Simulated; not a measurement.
# LuO6RuBa2, a composed functional: a self-consistent calculation at fixed positions

Program: an electronic-structure code (development build), plane waves with its own PAW datasets. The cell is a slab in vacuum. It was generated, and needn't be a real material.

## Input

Lengths are in Å, energies in eV and positions fractional. Keys for the starting density, mixing and convergence are left out.

```yaml
crystal:
  lattice:
    - [5.869477, 0.0, 0.0]
    - [3.008209, -5.035493, 0.0]
    - [0.0, 0.0, 14.473992]
  atoms:
    - { symbol: Lu, position: [0.263514, 0.307362, 0.283206] }
    - { symbol: O, position: [0.777781, 0.322036, 0.042737] }
    - { symbol: O, position: [0.442332, 0.472142, 0.191864] }
    - { symbol: O, position: [0.449388, 0.966122, 0.202723] }
    - { symbol: O, position: [0.77615, 0.784791, 0.040939] }
    - { symbol: O, position: [0.293326, 0.793523, 0.041654] }
    - { symbol: O, position: [0.930922, 0.471891, 0.198538] }
    - { symbol: Ru, position: [0.604707, 0.627715, 0.118678] }
    - { symbol: Ba, position: [0.308928, 0.300373, 0.038829] }
    - { symbol: Ba, position: [0.926838, 0.988437, 0.203604] }
kpoints:
  mp_grid: { grid: [4, 4, 1], shift: [0.5, 0.5, 0.0] }
magnetization:
  spin_polarized: false
scf:
  occupations: { method: cold, width: 0.1402 }
  lower_state_search: "off"
hamiltonian:
  pseudopotentials: { kind: paw }
  xc:
    exchange: { pbe: { weight: 1.0, kappa: 1.008, mu: 0.1399 } }
    correlation: { pbe: { weight: 1.0, beta: 0.048 } }
basis:
  ecutwfc: 420
```

## Result

- Free energy: -35602.9374 eV per cell, -3560.2937 eV per atom (its zero depends on the PAW datasets)
- Energy extrapolated to zero smearing: -35602.9304 eV per cell
- Valence electrons: 97
- k-points at the start of the run: 8
- Spin: not polarised

Electrons near each atom are the smooth valence density's integral over a sphere (radii in Å: Lu 1.40, O 0.95, Ru 1.40, Ba 1.40). The spheres may overlap, only waves up to 11 Å⁻¹ are summed, and the values aren't ionic charges.

| Atom | Electrons |
|---|---|
| Lu 1 | 23.17 |
| O 2 | 5.54 |
| O 3 | 5.68 |
| O 4 | 5.64 |
| O 5 | 5.48 |
| O 6 | 5.51 |
| O 7 | 5.66 |
| Ru 8 | 15.77 |
| Ba 9 | 7.34 |
| Ba 10 | 7.35 |

Long-wave Fourier components of the smooth valence density, as its integral over the cell times exp(-iG·r), in electrons:

| h k l | d, Å | Re | Im |
|---|---|---|---|
| 0 0 1 | 14.474 | 41.4 | -67.3 |
| 0 0 2 | 7.237 | -18.1 | -32.7 |
| 1 1 0 | 5.103 | -17.6 | -3.57 |
| 1 0 0 | 5.039 | -13.6 | -12.0 |
| 0 1 0 | 5.035 | -17.1 | -11.1 |
| 0 0 3 | 4.825 | 2.19 | 4.52 |
| 1 1 1 | 4.813 | 4.75 | 5.99 |
| 1 1 -1 | 4.813 | 4.36 | -27.9 |
| 1 0 1 | 4.759 | -22.6 | 18.8 |
| 1 0 -1 | 4.759 | 4.95 | 1.30 |
| 0 1 1 | 4.756 | -20.0 | 23.0 |
| 0 1 -1 | 4.756 | 6.58 | -2.37 |
| 1 1 2 | 4.171 | 0.90 | -17.7 |
| 1 1 -2 | 4.171 | 31.5 | 0.27 |

This state isn't known to be the ground state.
